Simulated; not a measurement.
# MoH3, a composed functional: a self-consistent calculation at fixed positions

Program: an electronic-structure code (development build), plane waves with its own PAW datasets. The system is an isolated atom, molecule or cluster in a periodic box.

## Input

Lengths are in Å, energies in eV and positions fractional. Keys for the starting density, mixing and convergence are left out.

```yaml
crystal:
  lattice:
    - [9.611535, 0.0, 0.0]
    - [0.0, 8.492478, 0.0]
    - [0.0, 0.0, 9.721203]
  atoms:
    - { symbol: Mo, position: [0.542984971, 0.585954598, 0.516034464], spin: 2 }
    - { symbol: H, position: [0.579931529, 0.414045402, 0.638288446] }
    - { symbol: H, position: [0.365838723, 0.561466507, 0.493106949] }
    - { symbol: H, position: [0.634161277, 0.548855278, 0.361711554] }
kpoints:
  mp_grid: { grid: [1, 1, 1], shift: [0.0, 0.0, 0.0] }
magnetization:
  spin_polarized: true
scf:
  occupations: { method: gaussian, width: 0.0701 }
hamiltonian:
  pseudopotentials: { kind: paw }
  xc: { exchange: rpbe, correlation: pbe }
total_charge: -1
basis:
  ecutwfc: 420
```

## Result

- Free energy: -5007.9336 eV per cell, -1251.9834 eV per atom (its zero depends on the PAW datasets)
- Energy extrapolated to zero smearing: -5007.9330 eV per cell
- Valence electrons: 18
- k-points at the start of the run: 1
- Spin: collinear
- Total spin moment of the cell: about 4.0 μB

Electrons near each atom are the smooth valence density's integral over a sphere (radii in Å: Mo 1.40, H 0.66). The spheres may overlap, only waves up to 11 Å⁻¹ are summed, and the values aren't ionic charges. The spin moments are the program's own, from other spheres that don't overlap.

| Atom | Electrons | Spin moment, μB |
|---|---|---|
| Mo 1 | 12.44 | 1.26 |
| H 2 | 0.63 | -0.01 |
| H 3 | 0.69 | -0.02 |
| H 4 | 0.68 | -0.01 |

Long-wave Fourier components of the smooth valence density, as its integral over the cell times exp(-iG·r), in electrons:

| h k l | d, Å | Re | Im |
|---|---|---|---|
| 0 0 1 | 9.721 | -15.7 | 1.23 |
| 1 0 0 | 9.611 | -15.3 | 4.08 |
| 0 1 0 | 8.492 | -14.2 | 6.79 |
| 1 0 1 | 6.835 | 13.5 | -4.62 |
| 1 0 -1 | 6.835 | 13.6 | -1.89 |
| 0 1 1 | 6.396 | 12.7 | -7.32 |
| 0 1 -1 | 6.396 | 12.2 | -5.42 |
| 1 1 0 | 6.364 | 10.8 | -9.11 |
| 1 -1 0 | 6.364 | 13.4 | 2.75 |
| 1 1 1 | 5.325 | -9.60 | 9.49 |
| 1 1 -1 | 5.325 | -9.53 | 6.83 |
| 1 -1 1 | 5.325 | -11.9 | -2.31 |
| 1 -1 -1 | 5.325 | -12.0 | -3.87 |
| 0 0 2 | 4.861 | 11.0 | -2.01 |

This state isn't known to be the ground state.
